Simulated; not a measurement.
# O4BrBi2, a composed functional: a self-consistent calculation at fixed positions

Program: an electronic-structure code (development build), plane waves with its own PAW datasets. The cell is a crystal's, with a point defect. It was generated, and needn't be a real material.

## Input

Lengths are in Å, energies in eV and positions fractional. Keys for the starting density, mixing and convergence are left out.

```yaml
crystal:
  lattice:
    - [3.912553, -0.109942, -0.056555]
    - [-0.109942, 3.974893, 0.060034]
    - [-0.133148, 0.141341, 9.478533]
  atoms:
    - { symbol: O, position: [0.507481, 0.023848, 0.852062] }
    - { symbol: O, position: [0.960276, 0.524277, 0.833997] }
    - { symbol: O, position: [0.509183, 0.003071, 0.141291] }
    - { symbol: O, position: [0.023727, 0.510768, 0.161442] }
    - { symbol: Br, position: [0.968239, 0.976352, 0.476802] }
    - { symbol: Bi, position: [0.46006, 0.453518, 0.713478] }
    - { symbol: Bi, position: [0.436204, 0.553143, 0.259705] }
kpoints:
  mp_grid: { grid: [5, 5, 2], shift: [0.5, 0.5, 0.5] }
magnetization:
  spin_polarized: false
scf:
  occupations: { method: fermi_dirac }
  lower_state_search: "off"
hamiltonian:
  pseudopotentials: { kind: paw }
  xc: { exchange: { slater: 0.76, pbe: 0.24 }, correlation: pbe }
basis:
  ecutwfc: 420
```

## Result

- Free energy: -29054.9112 eV per cell, -4150.7016 eV per atom (its zero depends on the PAW datasets)
- Energy extrapolated to zero smearing: -29054.7896 eV per cell
- Valence electrons: 61
- k-points at the start of the run: 25
- Spin: not polarised

Electrons near each atom are the smooth valence density's integral over a sphere (radii in Å: O 0.95, Br 1.40, Bi 1.40). The spheres may overlap, only waves up to 11 Å⁻¹ are summed, and the values aren't ionic charges.

| Atom | Electrons |
|---|---|
| O 1 | 5.30 |
| O 2 | 5.33 |
| O 3 | 5.35 |
| O 4 | 5.56 |
| Br 5 | 5.95 |
| Bi 6 | 12.66 |
| Bi 7 | 13.08 |

Long-wave Fourier components of the smooth valence density, as its integral over the cell times exp(-iG·r), in electrons:

| h k l | d, Å | Re | Im |
|---|---|---|---|
| 0 0 1 | 9.473 | 3.03 | -1.04 |
| 0 0 2 | 4.736 | -23.6 | -2.39 |
| 0 1 0 | 3.969 | -14.6 | 1.28 |
| 1 0 0 | 3.907 | -14.4 | -4.35 |
| 0 1 1 | 3.699 | 5.76 | -0.51 |
| 1 0 -1 | 3.647 | 0.83 | 1.47 |
| 0 1 -1 | 3.624 | -5.87 | 0.27 |
| 1 0 1 | 3.578 | -4.73 | -0.38 |
| 0 0 3 | 3.158 | -13.1 | -0.43 |
| 0 1 2 | 3.086 | 18.0 | 2.98 |
| 1 0 -2 | 3.055 | 17.2 | 1.82 |
| 0 1 -2 | 3.000 | 19.8 | -3.62 |
| 1 0 2 | 2.974 | 12.4 | 7.88 |
| 1 -1 0 | 2.864 | -0.94 | 3.22 |

This state isn't known to be the ground state.
